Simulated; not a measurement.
# Hg4Al4Br4S4, r2SCAN: a self-consistent calculation at fixed positions

Program: an electronic-structure code (development build), plane waves with its own PAW datasets. The cell is a known structure type with other elements put in, then strained and with its atoms displaced. It was generated, and needn't be a real material.

## Input

Lengths are in Å, energies in eV and positions fractional. Keys for the starting density, mixing and convergence are left out.

```yaml
crystal:
  lattice:
    - [8.885622, -0.052688, 0.02539]
    - [4.496547, -9.072834, 0.02775]
    - [-0.013, 0.007558, -4.531667]
  atoms:
    - { symbol: Hg, position: [0.73628, 0.991791, 0.531442] }
    - { symbol: Hg, position: [0.255781, 0.991814, 0.486557] }
    - { symbol: Hg, position: [0.851083, 0.302267, 0.494315] }
    - { symbol: Hg, position: [0.155369, 0.707924, 0.510625] }
    - { symbol: Al, position: [0.562325, 0.280109, 0.00523] }
    - { symbol: Al, position: [0.405043, 0.732891, 0.014341] }
    - { symbol: Al, position: [0.829154, 0.729783, 0.999441] }
    - { symbol: Al, position: [0.138657, 0.280929, 0.982714] }
    - { symbol: Br, position: [0.735941, 0.506403, 0.992445] }
    - { symbol: Br, position: [0.263562, 0.500797, 0.986625] }
    - { symbol: Br, position: [0.51038, 0.991654, 0.998009] }
    - { symbol: Br, position: [0.003935, 0.992387, 0.979849] }
    - { symbol: S, position: [0.594278, 0.261943, 0.482162] }
    - { symbol: S, position: [0.383521, 0.738078, 0.489475] }
    - { symbol: S, position: [0.866311, 0.725241, 0.533128] }
    - { symbol: S, position: [0.134072, 0.263704, 0.493114] }
kpoints:
  mp_grid: { grid: [3, 2, 4], shift: [0.5, 0.0, 0.0] }
magnetization:
  spin_polarized: false
scf:
  occupations: { method: fermi_dirac, width: 0.1418 }
  lower_state_search: "off"
hamiltonian:
  pseudopotentials: { kind: paw }
  xc: r2scan
basis:
  ecutwfc: 500
```

## Result

- Free energy: -72265.1930 eV per cell, -4516.5746 eV per atom (its zero depends on the PAW datasets)
- Energy extrapolated to zero smearing: -72264.9034 eV per cell
- Valence electrons: 144
- k-points at the start of the run: 14
- Spin: not polarised

Electrons near each atom are the smooth valence density's integral over a sphere (radii in Å: Hg 1.40, Al 1.40, Br 1.40, S 1.32). The spheres may overlap, only waves up to 11 Å⁻¹ are summed, and the values aren't ionic charges.

| Atom | Electrons |
|---|---|
| Hg 1 | 18.66 |
| Hg 2 | 18.71 |
| Hg 3 | 18.67 |
| Hg 4 | 18.78 |
| Al 5 | 2.16 |
| Al 6 | 2.20 |
| Al 7 | 2.17 |
| Al 8 | 2.11 |
| Br 9 | 6.10 |
| Br 10 | 6.13 |
| Br 11 | 6.07 |
| Br 12 | 6.05 |
| S 13 | 5.55 |
| S 14 | 5.87 |
| S 15 | 5.57 |
| S 16 | 5.59 |

Long-wave Fourier components of the smooth valence density, as its integral over the cell times exp(-iG·r), in electrons:

| h k l | d, Å | Re | Im |
|---|---|---|---|
| 0 1 0 | 9.046 | 23.0 | 3.18 |
| 1 1 0 | 8.013 | 18.3 | -1.06 |
| 1 0 0 | 7.938 | 15.3 | -0.95 |
| 1 2 0 | 5.018 | -30.1 | 2.72 |
| 1 -1 0 | 4.963 | -30.1 | -0.47 |
| 0 0 1 | 4.532 | -55.5 | 3.48 |
| 0 2 0 | 4.523 | 2.65 | 5.34 |
| 2 1 0 | 4.442 | -1.90 | -8.17 |
| 0 1 -1 | 4.057 | -17.6 | -2.56 |
| 0 1 1 | 4.046 | -22.7 | 0.60 |
| 2 2 0 | 4.006 | -34.3 | -3.21 |
| 2 0 0 | 3.969 | -38.3 | -1.45 |
| 1 1 -1 | 3.956 | -9.58 | 2.03 |
| 1 0 -1 | 3.942 | -12.4 | -0.47 |

This state isn't known to be the ground state.
